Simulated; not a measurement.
# O6Co3Li3, a composed functional: a self-consistent calculation at fixed positions

Program: an electronic-structure code (development build), plane waves with its own PAW datasets. The cell is a slab in vacuum. It was generated, and needn't be a real material.

## Input

Lengths are in Å, energies in eV and positions fractional. Keys for the starting density, mixing and convergence are left out.

```yaml
crystal:
  lattice:
    - [2.706111, 0.0, 0.0]
    - [1.39194, -2.422965, 0.0]
    - [0.0, 0.0, 30.08830773]
  atoms:
    - { symbol: O, position: [0.097495, 0.023369, 0.34171804] }
    - { symbol: O, position: [0.806077, 0.631143, 0.50627412] }
    - { symbol: O, position: [0.672252, 0.225236, 0.66301197] }
    - { symbol: O, position: [0.705338, 0.758759, 0.28250176] }
    - { symbol: O, position: [0.483004, 0.288279, 0.44544279] }
    - { symbol: O, position: [0.241209, 0.916717, 0.60572031] }
    - { symbol: Co, position: [0.819653, 0.632652, 0.38504909] }
    - { symbol: Co, position: [0.553325, 0.264589, 0.55621557] }
    - { symbol: Co, position: [0.319179, 0.879785, 0.71749824] }
    - { symbol: Li, position: [0.419335, 0.368237, 0.31081915] }
    - { symbol: Li, position: [0.250699, 0.977286, 0.46842763] }
    - { symbol: Li, position: [0.024255, 0.576315, 0.6366883] }
kpoints:
  mp_grid: { grid: [8, 7, 1], shift: [0.5, 0.5, 0.0] }
magnetization:
  spin_polarized: false
scf:
  occupations: { method: fermi_dirac }
  lower_state_search: "off"
hamiltonian:
  pseudopotentials: { kind: paw }
  xc: { exchange: { b88: 0.19, rpbe: 0.81 }, correlation: lyp }
efield:
  axis: 3
  dipole_correction: true
basis:
  ecutwfc: 420
```

## Result

- Free energy: -19419.6980 eV per cell, -1618.3082 eV per atom (its zero depends on the PAW datasets)
- Energy extrapolated to zero smearing: -19419.4463 eV per cell
- Valence electrons: 96
- k-points at the start of the run: 28
- Spin: not polarised

Electrons near each atom are the smooth valence density's integral over a sphere (radii in Å: O 0.95, Co 1.39, Li 1.40). The spheres may overlap, only waves up to 11 Å⁻¹ are summed, and the values aren't ionic charges.

| Atom | Electrons |
|---|---|
| O 1 | 5.63 |
| O 2 | 5.54 |
| O 3 | 5.57 |
| O 4 | 5.35 |
| O 5 | 5.59 |
| O 6 | 5.60 |
| Co 7 | 16.57 |
| Co 8 | 16.49 |
| Co 9 | 16.13 |
| Li 10 | 5.82 |
| Li 11 | 6.51 |
| Li 12 | 6.37 |

Long-wave Fourier components of the smooth valence density, as its integral over the cell times exp(-iG·r), in electrons:

| h k l | d, Å | Re | Im |
|---|---|---|---|
| 0 0 1 | 30.088 | -61.9 | 6.30 |
| 0 0 2 | 15.044 | 0.97 | -0.67 |
| 0 0 3 | 10.029 | 21.7 | -6.31 |
| 0 0 4 | 7.522 | -4.03 | -1.68 |
| 0 0 5 | 6.018 | -6.77 | 18.4 |
| 0 0 6 | 5.015 | -7.07 | -22.6 |
| 0 0 7 | 4.298 | 16.0 | 9.63 |
| 0 0 8 | 3.761 | -1.81 | 3.48 |
| 0 0 9 | 3.343 | -11.4 | -4.79 |
| 0 0 10 | 3.009 | -0.07 | 3.18 |
| 0 0 11 | 2.735 | 20.3 | -9.60 |
| 0 0 12 | 2.507 | -20.1 | 16.9 |
| 0 1 0 | 2.423 | 2.90 | 4.90 |
| 0 1 1 | 2.415 | 6.95 | 14.4 |

This state isn't known to be the ground state.
